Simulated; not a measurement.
# Ca2Al2F10O, PBE: a self-consistent calculation at fixed positions

Program: an electronic-structure code (development build), plane waves with its own PAW datasets. The cell is a crystal's, with a point defect. It was generated, and needn't be a real material.

## Input

Lengths are in Å, energies in eV and positions fractional. Keys for the starting density, mixing and convergence are left out.

```yaml
crystal:
  lattice:
    - [4.681228, 3.444201, 0.034236]
    - [4.397613, -3.053058, -0.077517]
    - [3.274523, 0.02186, -7.002482]
  atoms:
    - { symbol: Ca, position: [0.52899, 0.455766, 0.755467] }
    - { symbol: Ca, position: [0.465282, 0.54771, 0.251626] }
    - { symbol: Al, position: [0.013138, 0.999473, 0.998243] }
    - { symbol: Al, position: [0.005046, 0.990116, 0.476962] }
    - { symbol: F, position: [0.924648, 0.05297, 0.76225] }
    - { symbol: F, position: [0.046401, 0.951578, 0.257787] }
    - { symbol: F, position: [0.701082, 0.315692, 0.029537] }
    - { symbol: F, position: [0.717427, 0.286862, 0.463923] }
    - { symbol: F, position: [0.29164, 0.705303, 0.978801] }
    - { symbol: F, position: [0.27661, 0.726255, 0.509553] }
    - { symbol: F, position: [0.774226, 0.788261, 0.117482] }
    - { symbol: F, position: [0.203289, 0.253714, 0.374783] }
    - { symbol: F, position: [0.216679, 0.221346, 0.877994] }
    - { symbol: F, position: [0.805803, 0.767566, 0.61711] }
    - { symbol: O, position: [0.940688, 0.689152, 0.841299] }
kpoints:
  mp_grid: { grid: [4, 4, 3], shift: [0.5, 0.0, 0.5] }
magnetization:
  spin_polarized: true
scf:
  occupations: { method: fermi_dirac, width: 0.093 }
hamiltonian:
  pseudopotentials: { kind: paw }
  xc: pbe
total_charge: 1
basis:
  ecutwfc: 420
```

## Result

- Free energy: -13378.7562 eV per cell, -891.9171 eV per atom (its zero depends on the PAW datasets)
- Energy extrapolated to zero smearing: -13378.7452 eV per cell
- Valence electrons: 101
- k-points at the start of the run: 24
- Spin: collinear
- Total spin moment of the cell: about 3.0 μB

Electrons near each atom are the smooth valence density's integral over a sphere (radii in Å: Ca 1.40, Al 1.40, F 0.96, O 0.95). The spheres may overlap, only waves up to 11 Å⁻¹ are summed, and the values aren't ionic charges. The spin moments are the program's own, from other spheres that don't overlap.

| Atom | Electrons | Spin moment, μB |
|---|---|---|
| Ca 1 | 8.31 | 0.00 |
| Ca 2 | 8.44 | 0.00 |
| Al 3 | 3.46 | 0.00 |
| Al 4 | 4.37 | 0.00 |
| F 5 | 6.68 | 0.27 |
| F 6 | 6.80 | 0.00 |
| F 7 | 6.70 | 0.06 |
| F 8 | 6.73 | 0.01 |
| F 9 | 6.74 | 0.03 |
| F 10 | 6.77 | 0.02 |
| F 11 | 6.69 | 0.16 |
| F 12 | 6.71 | 0.01 |
| F 13 | 6.75 | 0.04 |
| F 14 | 6.71 | 0.21 |
| O 15 | 5.03 | 1.82 |

Long-wave Fourier components of the smooth valence density, as its integral over the cell times exp(-iG·r), in electrons:

| h k l | d, Å | Re | Im |
|---|---|---|---|
| 0 0 1 | 6.984 | 3.43 | 2.59 |
| 1 0 0 | 5.324 | 5.04 | 2.24 |
| 0 1 0 | 4.862 | -5.14 | 4.89 |
| 1 0 1 | 4.862 | -5.24 | 5.55 |
| 0 1 1 | 4.649 | -1.14 | 1.14 |
| 1 1 1 | 4.460 | -6.60 | -3.28 |
| 1 1 0 | 4.090 | 26.1 | 4.77 |
| 1 0 -1 | 3.800 | 4.71 | -2.41 |
| 0 1 -1 | 3.550 | -1.41 | 2.76 |
| 1 1 2 | 3.497 | 5.04 | -2.41 |
| 0 0 2 | 3.492 | -0.90 | 7.82 |
| 1 0 2 | 3.327 | 16.8 | 3.26 |
| 0 1 2 | 3.311 | 15.9 | -1.28 |
| 1 -1 0 | 3.238 | 22.5 | -3.62 |

This state isn't known to be the ground state.
